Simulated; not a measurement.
# YNiO2, r2SCAN0: a self-consistent calculation at fixed positions

Program: an electronic-structure code (development build), plane waves with its own PAW datasets. The cell is a known structure type with other elements put in, then strained and with its atoms displaced. It was generated, and needn't be a real material.

## Input

Lengths are in Å, energies in eV and positions fractional. Keys for the starting density, mixing and convergence are left out.

```yaml
crystal:
  lattice:
    - [3.962786, 0.000639, -0.000304]
    - [0.000639, 3.962879, 0.00013]
    - [-0.000262, 0.000112, 3.417303]
  atoms:
    - { symbol: "Y", position: [0.476594, 0.494972, 0.505395] }
    - { symbol: Ni, position: [0.984937, 0.988565, 0.032375], spin: 2.0 }
    - { symbol: O, position: [0.492165, 0.984829, 0.027117] }
    - { symbol: O, position: [0.004456, 0.478939, 0.022967] }
kpoints:
  mp_grid: { grid: [5, 5, 5], shift: [0, 0, 0] }
magnetization:
  spin_polarized: true
scf:
  occupations: { method: fermi_dirac }
hamiltonian:
  pseudopotentials: { kind: paw }
  xc: r2scan0
basis:
  ecutwfc: 500
```

## Result

- Free energy: -10842.6000 eV per cell, -2710.6500 eV per atom (its zero depends on the PAW datasets)
- Energy extrapolated to zero smearing: -10842.5981 eV per cell
- Valence electrons: 41
- k-points at the start of the run: 63
- Spin: collinear
- Total spin moment of the cell: about 1.0 μB

Electrons near each atom are the smooth valence density's integral over a sphere (radii in Å: Y 1.40, Ni 1.38, O 0.95). The spheres may overlap, only waves up to 11 Å⁻¹ are summed, and the values aren't ionic charges. The spin moments are the program's own, from other spheres that don't overlap.

| Atom | Electrons | Spin moment, μB |
|---|---|---|
| Y 1 | 8.56 | -0.04 |
| Ni 2 | 17.95 | 1.28 |
| O 3 | 5.73 | 0.02 |
| O 4 | 5.73 | 0.03 |

Long-wave Fourier components of the smooth valence density, as its integral over the cell times exp(-iG·r), in electrons:

| h k l | d, Å | Re | Im |
|---|---|---|---|
| 0 1 0 | 3.963 | 8.45 | 0.69 |
| 1 0 0 | 3.963 | 8.47 | 0.03 |
| 0 0 1 | 3.417 | 17.8 | -4.25 |
| 1 1 0 | 2.803 | 9.08 | 1.97 |
| 1 -1 0 | 2.802 | 9.29 | 1.77 |
| 1 0 -1 | 2.588 | 16.3 | 4.04 |
| 0 1 1 | 2.588 | 16.7 | -1.91 |
| 0 1 -1 | 2.588 | 16.4 | 3.65 |
| 1 0 1 | 2.588 | 16.7 | -1.08 |
| 1 1 -1 | 2.167 | 0.73 | 1.49 |
| 1 1 1 | 2.167 | 1.17 | -0.67 |
| 1 -1 -1 | 2.167 | 0.92 | 1.67 |
| 1 -1 1 | 2.166 | 1.21 | -0.54 |
| 0 2 0 | 1.981 | 19.0 | 3.04 |

This state isn't known to be the ground state.
